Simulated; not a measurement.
# CuZrO2, a composed functional: a self-consistent calculation at fixed positions

Program: an electronic-structure code (development build), plane waves with its own PAW datasets. The cell is a known structure type with other elements put in, at an estimated volume. It was generated, and needn't be a real material.

## Input

Lengths are in Å, energies in eV and positions fractional. Keys for the starting density, mixing and convergence are left out.

```yaml
crystal:
  lattice:
    - [0.0, 2.93149144, 0.0]
    - [2.81053172, -1.46574572, 0.0]
    - [1.5111922, 0.0, -5.80153796]
  atoms:
    - { symbol: Cu, position: [0.5, 0.0, 0.5], spin: 1.0 }
    - { symbol: Zr, position: [0.0, 0.0, 0.0] }
    - { symbol: O, position: [0.416, 0.832, 0.857] }
    - { symbol: O, position: [0.584, 0.168, 0.143] }
kpoints:
  mp_grid: { grid: [4, 4, 2], shift: [0, 0, 0] }
magnetization:
  spin_polarized: true
scf:
  occupations: { method: fermi_dirac }
hamiltonian:
  pseudopotentials: { kind: paw }
  xc: { exchange: pbe, correlation: pbe, exx: { coeff: 0.347 } }
basis:
  ecutwfc: 420
```

## Result

The hybrid ran on the mesh above. Its free energy and density were then corrected to a 7×7×3 mesh, by adding the change that a PBE run showed between the two meshes.

- Free energy: -11944.1815 eV per cell, -2986.0454 eV per atom (its zero depends on the PAW datasets)
- Valence electrons: 43
- k-points at the start of the run: 14
- Spin: collinear, with every site's spin moment under 0.01 μB

Electrons near each atom are the smooth valence density's integral over a sphere (radii in Å: Cu 1.40, Zr 1.40, O 0.95). The spheres may overlap, only waves up to 11 Å⁻¹ are summed, and the values aren't ionic charges.

| Atom | Electrons |
|---|---|
| Cu 1 | 18.44 |
| Zr 2 | 12.01 |
| O 3 | 6.13 |
| O 4 | 6.13 |

Long-wave Fourier components of the smooth valence density, as its integral over the cell times exp(-iG·r), in electrons:

| h k l | d, Å | Re | Im |
|---|---|---|---|
| 0 0 1 | 5.801 | -1.14 | 0.00 |
| 0 0 2 | 2.901 | 18.3 | 0.00 |
| 0 1 1 | 2.743 | -11.9 | 0.00 |
| 0 1 0 | 2.720 | 23.5 | 0.00 |
| 1 0 0 | 2.581 | -15.8 | 0.00 |
| 1 -1 0 | 2.581 | -15.8 | 0.00 |
| 1 0 1 | 2.470 | 16.7 | 0.00 |
| 1 -1 -1 | 2.470 | 16.7 | 0.00 |
| 0 1 2 | 2.293 | 9.75 | 0.00 |
| 1 0 -1 | 2.260 | 9.81 | 0.00 |
| 1 -1 1 | 2.260 | 9.81 | 0.00 |
| 0 1 -1 | 2.254 | -1.21 | 0.00 |
| 1 0 2 | 2.054 | -4.00 | 0.00 |
| 1 -1 -2 | 2.054 | -4.00 | 0.00 |

This state isn't known to be the ground state.
